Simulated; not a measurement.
# Rh2PtLaB, a composed functional: a self-consistent calculation at fixed positions

Program: an electronic-structure code (development build), plane waves with its own PAW datasets. The cell is a crystal's, with a point defect. It was generated, and needn't be a real material.

## Input

Lengths are in Å, energies in eV and positions fractional. Keys for the starting density, mixing and convergence are left out.

```yaml
crystal:
  lattice:
    - [4.279619, -0.017283, -0.006694]
    - [-0.017283, 4.27057, -0.03382]
    - [-0.006694, -0.03382, 4.251108]
  atoms:
    - { symbol: Rh, position: [0.005278, 0.517061, 0.512147] }
    - { symbol: Pt, position: [0.515773, 0.005719, 0.47058] }
    - { symbol: Rh, position: [0.504757, 0.496092, 0.012938] }
    - { symbol: La, position: [0.993494, 0.998928, 0.996138] }
    - { symbol: B, position: [0.467909, 0.490997, 0.508782] }
kpoints:
  mp_grid: { grid: [4, 4, 4], shift: [0.0, 0.0, 0.0] }
magnetization:
  spin_polarized: false
scf:
  occupations: { method: tetrahedron }
  lower_state_search: "off"
hamiltonian:
  pseudopotentials: { kind: paw }
  xc: { exchange: r2scan, correlation: pbesol }
basis:
  ecutwfc: 500
```

## Result

- Free energy: -31832.4055 eV per cell, -6366.4811 eV per atom (its zero depends on the PAW datasets)
- Valence electrons: 66
- k-points at the start of the run: 36
- Spin: not polarised

Electrons near each atom are the smooth valence density's integral over a sphere (radii in Å: Rh 1.40, Pt 1.40, La 1.40, B 1.15). The spheres may overlap, only waves up to 11 Å⁻¹ are summed, and the values aren't ionic charges.

| Atom | Electrons |
|---|---|
| Rh 1 | 16.52 |
| Pt 2 | 17.26 |
| Rh 3 | 16.50 |
| La 4 | 8.38 |
| B 5 | 3.35 |

Long-wave Fourier components of the smooth valence density, as its integral over the cell times exp(-iG·r), in electrons:

| h k l | d, Å | Re | Im |
|---|---|---|---|
| 1 0 0 | 4.279 | -9.38 | 1.18 |
| 0 1 0 | 4.270 | -8.50 | 0.54 |
| 0 0 1 | 4.251 | -9.23 | -2.36 |
| 0 1 -1 | 3.037 | -5.29 | 1.05 |
| 1 -1 0 | 3.035 | -5.60 | -0.33 |
| 1 0 -1 | 3.021 | -5.77 | -3.66 |
| 1 0 1 | 3.011 | -5.24 | 3.83 |
| 1 1 0 | 3.010 | -5.46 | 3.55 |
| 0 1 1 | 2.989 | -5.65 | -2.85 |
| 1 -1 1 | 2.481 | 28.3 | -0.10 |
| 1 1 -1 | 2.473 | 27.9 | -2.95 |
| 1 -1 -1 | 2.460 | 27.8 | -0.77 |
| 1 1 1 | 2.441 | 27.6 | -2.27 |
| 2 0 0 | 2.140 | 24.1 | -1.93 |

This state isn't known to be the ground state.
